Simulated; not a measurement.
# Na4Br4Cl, r2SCAN: a self-consistent calculation at fixed positions

Program: an electronic-structure code (development build), plane waves with its own PAW datasets. The cell is a crystal's, with a point defect. It was generated, and needn't be a real material.

## Input

Lengths are in Å, energies in eV and positions fractional. Keys for the starting density, mixing and convergence are left out.

```yaml
crystal:
  lattice:
    - [-2.927408, 3.00701, 6.055444]
    - [2.983736, -2.944138, 6.052172]
    - [2.952957, 2.972959, 0.0298]
  atoms:
    - { symbol: Na, position: [0.978194, 0.010676, 0.977288] }
    - { symbol: Na, position: [0.998155, 0.507043, 0.493666] }
    - { symbol: Na, position: [0.50011, 0.003849, 0.504892] }
    - { symbol: Na, position: [0.507914, 0.498093, 0.00243] }
    - { symbol: Br, position: [0.241282, 0.24693, 0.016362] }
    - { symbol: Br, position: [0.24963, 0.759506, 0.471854] }
    - { symbol: Br, position: [0.745527, 0.279467, 0.488803] }
    - { symbol: Br, position: [0.739804, 0.759924, 0.99604] }
    - { symbol: Cl, position: [0.089094, 0.141521, 0.544941] }
kpoints:
  mp_grid: { grid: [3, 3, 4], shift: [0.5, 0.0, 0.0] }
magnetization:
  spin_polarized: false
scf:
  occupations: { method: cold, width: 0.2997 }
  lower_state_search: "off"
hamiltonian:
  pseudopotentials: { kind: paw }
  xc: r2scan
total_charge: -2
basis:
  ecutwfc: 500
```

## Result

- Free energy: -18206.5272 eV per cell, -2022.9475 eV per atom (its zero depends on the PAW datasets)
- Energy extrapolated to zero smearing: -18206.5197 eV per cell
- Valence electrons: 73
- k-points at the start of the run: 19
- Spin: not polarised

Electrons near each atom are the smooth valence density's integral over a sphere (radii in Å: Na 1.40, Br 1.40, Cl 1.28). The spheres may overlap, only waves up to 11 Å⁻¹ are summed, and the values aren't ionic charges.

| Atom | Electrons |
|---|---|
| Na 1 | 8.50 |
| Na 2 | 8.38 |
| Na 3 | 8.32 |
| Na 4 | 8.31 |
| Br 5 | 6.33 |
| Br 6 | 6.26 |
| Br 7 | 6.36 |
| Br 8 | 6.21 |
| Cl 9 | 6.68 |

Long-wave Fourier components of the smooth valence density, as its integral over the cell times exp(-iG·r), in electrons:

| h k l | d, Å | Re | Im |
|---|---|---|---|
| 1 0 0 | 6.897 | 4.97 | -1.76 |
| 0 1 0 | 6.892 | 3.63 | -5.34 |
| 1 1 0 | 6.053 | 0.66 | -6.84 |
| 1 -1 0 | 4.194 | 4.79 | 1.54 |
| 0 0 1 | 4.190 | -4.97 | 0.77 |
| 2 1 0 | 3.638 | -1.99 | -2.05 |
| 1 2 0 | 3.636 | -4.56 | -3.01 |
| 1 0 1 | 3.603 | -4.03 | 5.12 |
| 0 1 1 | 3.584 | -0.98 | 5.02 |
| 0 1 -1 | 3.576 | -2.90 | 0.15 |
| 1 0 -1 | 3.559 | -3.23 | 1.75 |
| 1 1 1 | 3.468 | 13.9 | 4.90 |
| 2 0 0 | 3.449 | 15.0 | -3.60 |
| 0 2 0 | 3.446 | 12.7 | -3.81 |

This state isn't known to be the ground state.
